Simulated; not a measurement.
# Ti4V2B4, PBE +U: a self-consistent calculation at fixed positions

Program: an electronic-structure code (development build), plane waves with its own PAW datasets. The cell is a known structure type with other elements put in, at an estimated volume. It was generated, and needn't be a real material.

## Input

Lengths are in Å, energies in eV and positions fractional. Keys for the starting density, mixing and convergence are left out.

```yaml
crystal:
  lattice:
    - [5.844548, 0.0, 0.0]
    - [0.0, 5.844548, 0.0]
    - [0.0, 0.0, 3.160099]
  atoms:
    - { symbol: Ti, position: [0.18, 0.68, 0.5] }
    - { symbol: Ti, position: [0.32, 0.18, 0.5] }
    - { symbol: Ti, position: [0.82, 0.32, 0.5] }
    - { symbol: Ti, position: [0.68, 0.82, 0.5] }
    - { symbol: V, position: [0.0, 0.0, 0.0] }
    - { symbol: V, position: [0.5, 0.5, 0.0] }
    - { symbol: B, position: [0.389, 0.889, 0.0] }
    - { symbol: B, position: [0.111, 0.389, 0.0] }
    - { symbol: B, position: [0.611, 0.111, 0.0] }
    - { symbol: B, position: [0.889, 0.611, 0.0] }
kpoints:
  mp_grid: { grid: [3, 3, 6], shift: [0.5, 0.5, 0.0] }
magnetization:
  spin_polarized: false
scf:
  occupations: { method: fermi_dirac }
  lower_state_search: "off"
hamiltonian:
  pseudopotentials: { kind: paw }
  xc: pbe
  hubbard:
    projectors: all-electron-ortho-atomic
    sites: [{ species: Ti, l: d, u_eff: 1.89 }]
basis:
  ecutwfc: 420
```

## Result

- Free energy: -16445.7300 eV per cell, -1644.5730 eV per atom (its zero depends on the PAW datasets)
- Energy extrapolated to zero smearing: -16445.5689 eV per cell
- Valence electrons: 86
- k-points at the start of the run: 12
- Spin: not polarised

Electrons near each atom are the smooth valence density's integral over a sphere (radii in Å: Ti 1.40, V 1.40, B 1.15). The spheres may overlap, only waves up to 11 Å⁻¹ are summed, and the values aren't ionic charges.

| Atom | Electrons |
|---|---|
| Ti 1 | 11.35 |
| Ti 2 | 11.35 |
| Ti 3 | 11.35 |
| Ti 4 | 11.35 |
| V 5 | 12.62 |
| V 6 | 12.62 |
| B 7 | 3.11 |
| B 8 | 3.11 |
| B 9 | 3.11 |
| B 10 | 3.11 |

Eigenvalues of the Hubbard occupation matrices (for one spin):

- Ti 1 3d: 0.24 0.27 0.29 0.31 0.33
- Ti 2 3d: 0.24 0.27 0.29 0.31 0.33
- Ti 3 3d: 0.24 0.27 0.29 0.31 0.33
- Ti 4 3d: 0.24 0.27 0.29 0.31 0.33

Long-wave Fourier components of the smooth valence density, as its integral over the cell times exp(-iG·r), in electrons:

| h k l | d, Å | Re | Im |
|---|---|---|---|
| 1 1 0 | 4.133 | 8.91 | 0.00 |
| 1 -1 0 | 4.133 | 8.91 | 0.00 |
| 0 0 1 | 3.160 | -6.88 | 0.00 |
| 0 2 0 | 2.922 | -0.90 | 0.00 |
| 2 0 0 | 2.922 | -0.90 | 0.00 |
| 1 2 0 | 2.614 | -15.1 | 0.00 |
| 1 -2 0 | 2.614 | 15.1 | 0.00 |
| 2 1 0 | 2.614 | 15.1 | 0.00 |
| 2 -1 0 | 2.614 | -15.1 | 0.00 |
| 1 1 1 | 2.510 | 16.5 | 0.00 |
| 1 1 -1 | 2.510 | 16.5 | 0.00 |
| 1 -1 1 | 2.510 | 16.5 | 0.00 |
| 1 -1 -1 | 2.510 | 16.5 | 0.00 |
| 0 2 1 | 2.146 | 26.0 | 0.00 |

This state isn't known to be the ground state.
